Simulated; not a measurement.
# F6MoNa, r2SCAN with spin-orbit coupling: a self-consistent calculation at fixed positions

Program: an electronic-structure code (development build), plane waves with its own PAW datasets. The cell matches entry 1535938 of the Crystallography Open Database, at 1.035 times its volume per atom.

## Input

Lengths are in Å, energies in eV and positions fractional. Keys for the starting density, mixing and convergence are left out.

```yaml
crystal:
  lattice:
    - [0.0, 4.144581, 4.144581]
    - [4.144581, 0.0, 4.144581]
    - [4.144581, 4.144581, 0.0]
  atoms:
    - { symbol: F, position: [0.788, 0.212, 0.212] }
    - { symbol: F, position: [0.212, 0.788, 0.212] }
    - { symbol: F, position: [0.212, 0.788, 0.788] }
    - { symbol: F, position: [0.788, 0.212, 0.788] }
    - { symbol: F, position: [0.212, 0.212, 0.788] }
    - { symbol: F, position: [0.788, 0.788, 0.212] }
    - { symbol: Mo, position: [0.0, 0.0, 0.0], spin: 2, spin_axis: [0.70711, 0.70711, 0.0] }
    - { symbol: Na, position: [0.5, 0.5, 0.5] }
kpoints:
  mp_grid: { grid: [4, 4, 4], shift: [0.0, 0.0, 0.0] }
magnetization:
  noncollinear: true
  spin_orbit: true
scf:
  occupations: { method: fermi_dirac }
hamiltonian:
  pseudopotentials: { kind: paw_fr }
  xc: r2scan
basis:
  ecutwfc: 500
```

## Result

- Free energy: -11312.0062 eV per cell, -1414.0008 eV per atom (its zero depends on the PAW datasets)
- Energy extrapolated to zero smearing: -11311.9613 eV per cell
- Valence electrons: 65
- k-points at the start of the run: 18
- Spin: spinor wavefunctions
- Total spin moment of the cell: about (0.7, 0.7, 0.0) μB

Electrons near each atom are the smooth valence density's integral over a sphere (radii in Å: F 0.96, Mo 1.40, Na 1.40). The spheres may overlap, only waves up to 11 Å⁻¹ are summed, and the values aren't ionic charges. The spin moments are the program's own, under a smooth weight round each atom that overlaps its neighbours', so an atom can show some of a neighbour's spin and they needn't add up to the total.

| Atom | Electrons | Spin moment (x, y, z), μB |
|---|---|---|
| F 1 | 6.86 | 0.07, 0.07, 0.00 |
| F 2 | 6.86 | 0.07, 0.07, 0.00 |
| F 3 | 6.86 | 0.07, 0.07, 0.00 |
| F 4 | 6.86 | 0.07, 0.07, 0.00 |
| F 5 | 6.87 | 0.10, 0.10, 0.00 |
| F 6 | 6.87 | 0.10, 0.10, 0.00 |
| Mo 7 | 15.72 | 0.47, 0.47, 0.00 |
| Na 8 | 8.23 | 0.00, 0.00, 0.00 |

Long-wave Fourier components of the smooth valence density, as its integral over the cell times exp(-iG·r), in electrons:

| h k l | d, Å | Re | Im |
|---|---|---|---|
| 0 0 1 | 4.786 | 11.8 | 0.00 |
| 0 1 0 | 4.786 | 11.8 | 0.00 |
| 1 0 0 | 4.786 | 11.8 | 0.00 |
| 1 1 1 | 4.786 | 11.8 | 0.00 |
| 0 1 1 | 4.145 | 30.8 | 0.00 |
| 1 0 1 | 4.145 | 30.8 | 0.00 |
| 1 1 0 | 4.145 | 30.7 | 0.00 |
| 0 1 -1 | 2.931 | 5.46 | 0.00 |
| 1 0 -1 | 2.931 | 5.46 | 0.00 |
| 1 1 2 | 2.931 | 5.58 | 0.00 |
| 1 2 1 | 2.931 | 5.46 | 0.00 |
| 1 -1 0 | 2.931 | 5.41 | 0.00 |
| 2 1 1 | 2.931 | 5.46 | 0.00 |
| 0 1 2 | 2.499 | -1.75 | 0.00 |

This state isn't known to be the ground state.
